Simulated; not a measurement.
# Y2C2I2, PBE: a self-consistent calculation at fixed positions

Program: an electronic-structure code (development build), plane waves with its own PAW datasets. The cell is a known structure type with other elements put in, at an estimated volume, with no exact symmetry. It was generated, and needn't be a real material.

## Input

Lengths are in Å, energies in eV and positions fractional. Keys for the starting density, mixing and convergence are left out.

```yaml
crystal:
  lattice:
    - [0.0625318, 3.93550203, -0.0492569]
    - [3.61408809, -1.90973265, 0.01564875]
    - [0.5761273, 0.14123608, -10.48357606]
  atoms:
    - { symbol: "Y", position: [0.200677, 0.304422, 0.863456] }
    - { symbol: "Y", position: [0.884434, 0.74577, 0.141812] }
    - { symbol: C, position: [0.444594, 0.833519, 0.982689] }
    - { symbol: C, position: [0.56383, 0.140139, 0.027425] }
    - { symbol: I, position: [0.230802, 0.348516, 0.336613] }
    - { symbol: I, position: [0.834584, 0.705662, 0.662369] }
kpoints:
  mp_grid: { grid: [5, 5, 2], shift: [0.0, 0.5, 0.0] }
magnetization:
  spin_polarized: false
scf:
  occupations: { method: gaussian, width: 0.1077 }
  lower_state_search: "off"
hamiltonian:
  pseudopotentials: { kind: paw }
  xc: pbe
basis:
  ecutwfc: 420
```

## Result

- Free energy: -23229.5967 eV per cell, -3871.5995 eV per atom (its zero depends on the PAW datasets)
- Energy extrapolated to zero smearing: -23229.5898 eV per cell
- Valence electrons: 64
- k-points at the start of the run: 26
- Spin: not polarised

Electrons near each atom are the smooth valence density's integral over a sphere (radii in Å: Y 1.40, C 1.06, I 1.40). The spheres may overlap, only waves up to 11 Å⁻¹ are summed, and the values aren't ionic charges.

| Atom | Electrons |
|---|---|
| Y 1 | 8.89 |
| Y 2 | 8.86 |
| C 3 | 4.39 |
| C 4 | 4.36 |
| I 5 | 15.15 |
| I 6 | 15.14 |

Long-wave Fourier components of the smooth valence density, as its integral over the cell times exp(-iG·r), in electrons:

| h k l | d, Å | Re | Im |
|---|---|---|---|
| 0 0 1 | 10.480 | 3.79 | -0.51 |
| 0 0 2 | 5.240 | -9.16 | -0.42 |
| 0 1 0 | 3.638 | -9.34 | 2.35 |
| 1 0 0 | 3.505 | 8.48 | -3.14 |
| 0 1 1 | 3.499 | -2.41 | 0.84 |
| 0 0 3 | 3.493 | 17.2 | 0.27 |
| 1 -1 0 | 3.417 | 20.3 | -1.03 |
| 0 1 -1 | 3.378 | 15.2 | -1.96 |
| 1 0 1 | 3.374 | -14.6 | 1.32 |
| 1 0 -1 | 3.275 | 5.33 | -2.11 |
| 1 -1 -1 | 3.253 | -13.4 | 0.02 |
| 1 -1 1 | 3.244 | -0.40 | 0.60 |
| 0 1 2 | 3.071 | 32.2 | -5.38 |
| 1 0 2 | 2.982 | 17.2 | -4.69 |

This state isn't known to be the ground state.
